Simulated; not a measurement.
# Re2Ga2Si2, a composed functional: a self-consistent calculation at fixed positions

Program: an electronic-structure code (development build), plane waves with its own PAW datasets. The cell is strained, with displaced atoms. It was generated, and needn't be a real material.

## Input

Lengths are in Å, energies in eV and positions fractional. Keys for the starting density, mixing and convergence are left out.

```yaml
crystal:
  lattice:
    - [3.095568, 0.005415, 0.024154]
    - [0.005415, 3.216698, 0.022257]
    - [0.060902, 0.05612, 7.972871]
  atoms:
    - { symbol: Re, position: [0.743651, 0.750866, 0.727394] }
    - { symbol: Re, position: [0.214678, 0.248611, 0.261242] }
    - { symbol: Ga, position: [0.247099, 0.238851, 0.922077] }
    - { symbol: Ga, position: [0.773606, 0.75051, 0.081103] }
    - { symbol: Si, position: [0.73175, 0.768813, 0.412381] }
    - { symbol: Si, position: [0.248111, 0.234795, 0.575478] }
kpoints:
  mp_grid: { grid: [6, 6, 3], shift: [0.0, 0.5, 0.0] }
magnetization:
  spin_polarized: false
scf:
  occupations: { method: fermi_dirac }
  lower_state_search: "off"
hamiltonian:
  pseudopotentials: { kind: paw }
  xc: { exchange: rpbe, correlation: pbe }
basis:
  ecutwfc: 420
```

## Result

- Free energy: -30618.0321 eV per cell, -5103.0054 eV per atom (its zero depends on the PAW datasets)
- Energy extrapolated to zero smearing: -30618.0235 eV per cell
- Valence electrons: 64
- k-points at the start of the run: 54
- Spin: not polarised

Electrons near each atom are the smooth valence density's integral over a sphere (radii in Å: Re 1.40, Ga 1.40, Si 1.40). The spheres may overlap, only waves up to 11 Å⁻¹ are summed, and the values aren't ionic charges.

| Atom | Electrons |
|---|---|
| Re 1 | 13.92 |
| Re 2 | 14.04 |
| Ga 3 | 12.54 |
| Ga 4 | 12.64 |
| Si 5 | 4.08 |
| Si 6 | 4.05 |

Long-wave Fourier components of the smooth valence density, as its integral over the cell times exp(-iG·r), in electrons:

| h k l | d, Å | Re | Im |
|---|---|---|---|
| 0 0 1 | 7.972 | 12.7 | -0.54 |
| 0 0 2 | 3.986 | -7.30 | -1.55 |
| 0 1 0 | 3.216 | 1.13 | 0.01 |
| 1 0 0 | 3.095 | 3.00 | 0.09 |
| 0 1 1 | 2.997 | -6.38 | -0.38 |
| 0 1 -1 | 2.969 | 7.00 | -0.85 |
| 1 0 1 | 2.901 | -4.90 | -3.31 |
| 1 0 -1 | 2.870 | 7.37 | 1.87 |
| 0 0 3 | 2.657 | 5.73 | 0.46 |
| 0 1 2 | 2.520 | 15.9 | 0.35 |
| 0 1 -2 | 2.486 | -15.2 | -0.58 |
| 1 0 2 | 2.463 | 14.9 | -1.00 |
| 1 0 -2 | 2.427 | -15.7 | 0.35 |
| 1 1 0 | 2.234 | -26.4 | -1.01 |

This state isn't known to be the ground state.
